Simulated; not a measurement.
# Ca2H2Br2, PBE: a self-consistent calculation at fixed positions

Program: an electronic-structure code (development build), plane waves with its own PAW datasets. The cell is strained, with displaced atoms. It was generated, and needn't be a real material.

## Input

Lengths are in Å, energies in eV and positions fractional. Keys for the starting density, mixing and convergence are left out.

```yaml
crystal:
  lattice:
    - [3.802836, 0.049738, 0.020192]
    - [0.049738, 3.867993, 0.10321]
    - [0.041405, 0.211637, 7.716457]
  atoms:
    - { symbol: Ca, position: [0.951155, 0.547786, 0.13377] }
    - { symbol: Ca, position: [0.584953, 0.009201, 0.845828] }
    - { symbol: H, position: [0.029168, 0.077186, 0.993838] }
    - { symbol: H, position: [0.545841, 0.503539, 0.994207] }
    - { symbol: Br, position: [0.018125, 0.550058, 0.664686] }
    - { symbol: Br, position: [0.462773, 0.048237, 0.346553] }
kpoints:
  mp_grid: { grid: [5, 5, 3], shift: [0.5, 0.0, 0.0] }
magnetization:
  spin_polarized: false
scf:
  occupations: { method: fermi_dirac }
  lower_state_search: "off"
hamiltonian:
  pseudopotentials: { kind: paw }
  xc: pbe
basis:
  ecutwfc: 420
```

## Result

- Free energy: -9238.9267 eV per cell, -1539.8211 eV per atom (its zero depends on the PAW datasets)
- Energy extrapolated to zero smearing: -9238.9267 eV per cell
- Valence electrons: 36
- k-points at the start of the run: 38
- Spin: not polarised

Electrons near each atom are the smooth valence density's integral over a sphere (radii in Å: Ca 1.40, H 0.66, Br 1.40). The spheres may overlap, only waves up to 11 Å⁻¹ are summed, and the values aren't ionic charges.

| Atom | Electrons |
|---|---|
| Ca 1 | 8.51 |
| Ca 2 | 8.51 |
| H 3 | 0.70 |
| H 4 | 0.72 |
| Br 5 | 6.13 |
| Br 6 | 6.09 |

Long-wave Fourier components of the smooth valence density, as its integral over the cell times exp(-iG·r), in electrons:

| h k l | d, Å | Re | Im |
|---|---|---|---|
| 0 0 1 | 7.708 | 6.21 | 1.00 |
| 0 1 0 | 3.863 | 0.20 | 1.23 |
| 0 0 2 | 3.854 | -4.75 | 0.03 |
| 1 0 0 | 3.802 | 0.72 | 4.11 |
| 0 1 1 | 3.530 | -1.02 | 4.35 |
| 1 0 1 | 3.423 | -0.46 | 1.01 |
| 1 0 -1 | 3.397 | 2.67 | 6.62 |
| 0 1 -1 | 3.381 | -0.57 | -3.05 |
| 0 1 2 | 2.805 | 2.13 | 13.8 |
| 1 1 0 | 2.745 | -12.7 | 3.30 |
| 1 0 2 | 2.720 | 0.10 | -13.9 |
| 1 0 -2 | 2.693 | 1.38 | 12.4 |
| 1 -1 0 | 2.676 | -11.3 | -2.13 |
| 0 1 -2 | 2.658 | -4.10 | -13.8 |

This state isn't known to be the ground state.
